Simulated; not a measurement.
# Cd4P6Br2, PBE: a self-consistent calculation at fixed positions

Program: an electronic-structure code (development build), plane waves with its own PAW datasets. The cell matches entry 1001296 of the Crystallography Open Database, at 0.997 times its volume per atom.

## Input

Lengths are in Å, energies in eV and positions fractional. Keys for the starting density, mixing and convergence are left out.

```yaml
crystal:
  lattice:
    - [4.034026, 4.538965, 0.0]
    - [4.034026, -4.538965, 0.0]
    - [1.345607, 0.0, -7.404377]
  atoms:
    - { symbol: Cd, position: [0.147, 0.853, 0.0] }
    - { symbol: Cd, position: [0.853, 0.147, 0.5] }
    - { symbol: Cd, position: [0.651, 0.357, 0.92] }
    - { symbol: Cd, position: [0.357, 0.651, 0.42] }
    - { symbol: P, position: [0.168, 0.092, 0.685] }
    - { symbol: P, position: [0.092, 0.168, 0.185] }
    - { symbol: P, position: [0.042, 0.458, 0.995] }
    - { symbol: P, position: [0.458, 0.042, 0.495] }
    - { symbol: P, position: [0.418, 0.338, 0.21] }
    - { symbol: P, position: [0.338, 0.418, 0.71] }
    - { symbol: Br, position: [0.623, 0.875, 0.93] }
    - { symbol: Br, position: [0.875, 0.623, 0.43] }
kpoints:
  mp_grid: { grid: [3, 3, 3], shift: [0.0, 0.0, 0.0] }
magnetization:
  spin_polarized: false
scf:
  occupations: { method: fermi_dirac }
  lower_state_search: "off"
hamiltonian:
  pseudopotentials: { kind: paw }
  xc: pbe
basis:
  ecutwfc: 420
```

## Result

- Free energy: -43120.3286 eV per cell, -3593.3607 eV per atom (its zero depends on the PAW datasets)
- Energy extrapolated to zero smearing: -43120.3278 eV per cell
- Valence electrons: 124
- k-points at the start of the run: 10
- Spin: not polarised

Electrons near each atom are the smooth valence density's integral over a sphere (radii in Å: Cd 1.40, P 1.39, Br 1.40). The spheres may overlap, only waves up to 11 Å⁻¹ are summed, and the values aren't ionic charges.

| Atom | Electrons |
|---|---|
| Cd 1 | 18.82 |
| Cd 2 | 18.82 |
| Cd 3 | 18.81 |
| Cd 4 | 18.81 |
| P 5 | 4.78 |
| P 6 | 4.78 |
| P 7 | 4.57 |
| P 8 | 4.57 |
| P 9 | 4.57 |
| P 10 | 4.57 |
| Br 11 | 6.06 |
| Br 12 | 6.06 |

Long-wave Fourier components of the smooth valence density, as the integral over the cell of the density times exp(-iG·r), in electrons:

| h k l | d, Å | Re | Im |
|---|---|---|---|
| 0 1 0 | 5.976 | -0.33 | -4.14 |
| 1 0 0 | 5.976 | -0.33 | -4.14 |
| 0 1 1 | 4.990 | 10.0 | 5.14 |
| 1 0 1 | 4.990 | -10.0 | -5.14 |
| 1 -1 0 | 4.539 | -12.4 | 0.00 |
| 0 1 -1 | 4.372 | -11.1 | 0.30 |
| 1 0 -1 | 4.372 | 11.1 | -0.30 |
| 1 1 0 | 3.969 | 48.3 | -1.65 |
| 1 -1 1 | 3.870 | 10.5 | -45.4 |
| 1 -1 -1 | 3.870 | -10.5 | -45.4 |
| 0 0 2 | 3.702 | 48.7 | 25.8 |
| 0 1 2 | 3.356 | 1.10 | -8.46 |
| 1 0 2 | 3.356 | 1.10 | -8.46 |
| 0 2 0 | 2.988 | -11.6 | 0.29 |

This state isn't known to be the ground state.
